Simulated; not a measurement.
# Ag2F6Rb2, r2SCAN: a self-consistent calculation at fixed positions

Program: an electronic-structure code (development build), plane waves with its own PAW datasets. The cell is a slab in vacuum. It was generated, and needn't be a real material.

## Input

Lengths are in Å, energies in eV and positions fractional. Keys for the starting density, mixing and convergence are left out.

```yaml
crystal:
  lattice:
    - [6.178694, 0.0, 0.0]
    - [-2.903763, 5.428801, 0.0]
    - [0.0, 0.0, 21.20680699]
  atoms:
    - { symbol: Ag, position: [0.791659, 0.270122, 0.52528752] }
    - { symbol: Ag, position: [0.4672, 0.535325, 0.4008147] }
    - { symbol: F, position: [0.925186, 0.119809, 0.58006334] }
    - { symbol: F, position: [0.603786, 0.417548, 0.46334552] }
    - { symbol: Rb, position: [0.123272, 0.923207, 0.4616915] }
    - { symbol: Rb, position: [0.417602, 0.585139, 0.57933092] }
    - { symbol: F, position: [0.93141, 0.553278, 0.57942361] }
    - { symbol: F, position: [0.145198, 0.418985, 0.44551897] }
    - { symbol: F, position: [0.649777, 0.925163, 0.47258512] }
    - { symbol: F, position: [0.377747, 0.083961, 0.5991853] }
kpoints:
  mp_grid: { grid: [4, 4, 1], shift: [0.5, 0.5, 0.0] }
magnetization:
  spin_polarized: false
scf:
  occupations: { method: fermi_dirac, width: 0.0917 }
  lower_state_search: "off"
hamiltonian:
  pseudopotentials: { kind: paw }
  xc: r2scan
efield:
  axis: 3
  dipole_correction: true
  amplitude: 0.292
basis:
  ecutwfc: 500
```

## Result

- Free energy: -26620.6733 eV per cell, -2662.0673 eV per atom (its zero depends on the PAW datasets)
- Energy extrapolated to zero smearing: -26620.6145 eV per cell
- Valence electrons: 98
- k-points at the start of the run: 8
- Spin: not polarised

Electrons near each atom are the smooth valence density's integral over a sphere (radii in Å: Ag 1.40, F 0.96, Rb 1.40). The spheres may overlap, only waves up to 11 Å⁻¹ are summed, and the values aren't ionic charges.

| Atom | Electrons |
|---|---|
| Ag 1 | 18.18 |
| Ag 2 | 18.24 |
| F 3 | 6.65 |
| F 4 | 6.76 |
| Rb 5 | 7.43 |
| Rb 6 | 7.44 |
| F 7 | 6.66 |
| F 8 | 6.71 |
| F 9 | 6.66 |
| F 10 | 6.57 |

Long-wave Fourier components of the smooth valence density, as the integral over the cell of the density times exp(-iG·r), in electrons:

| h k l | d, Å | Re | Im |
|---|---|---|---|
| 0 0 1 | 21.207 | -88.3 | -0.13 |
| 0 0 2 | 10.603 | 62.7 | -0.01 |
| 0 0 3 | 7.069 | -30.0 | 0.31 |
| 1 0 0 | 5.448 | -10.9 | 9.50 |
| 0 1 0 | 5.429 | -19.1 | -15.3 |
| 0 0 4 | 5.302 | 0.60 | -0.23 |
| 1 -1 0 | 5.291 | 0.35 | 10.7 |
| 1 0 1 | 5.277 | 4.03 | -1.24 |
| 1 0 -1 | 5.277 | 11.8 | -20.2 |
| 0 1 1 | 5.259 | 21.5 | 24.9 |
| 0 1 -1 | 5.259 | 10.5 | 5.13 |
| 1 -1 1 | 5.133 | 6.41 | -21.8 |
| 1 -1 -1 | 5.133 | -2.32 | 2.88 |
| 1 0 2 | 4.846 | 6.90 | -1.91 |

This state isn't known to be the ground state.
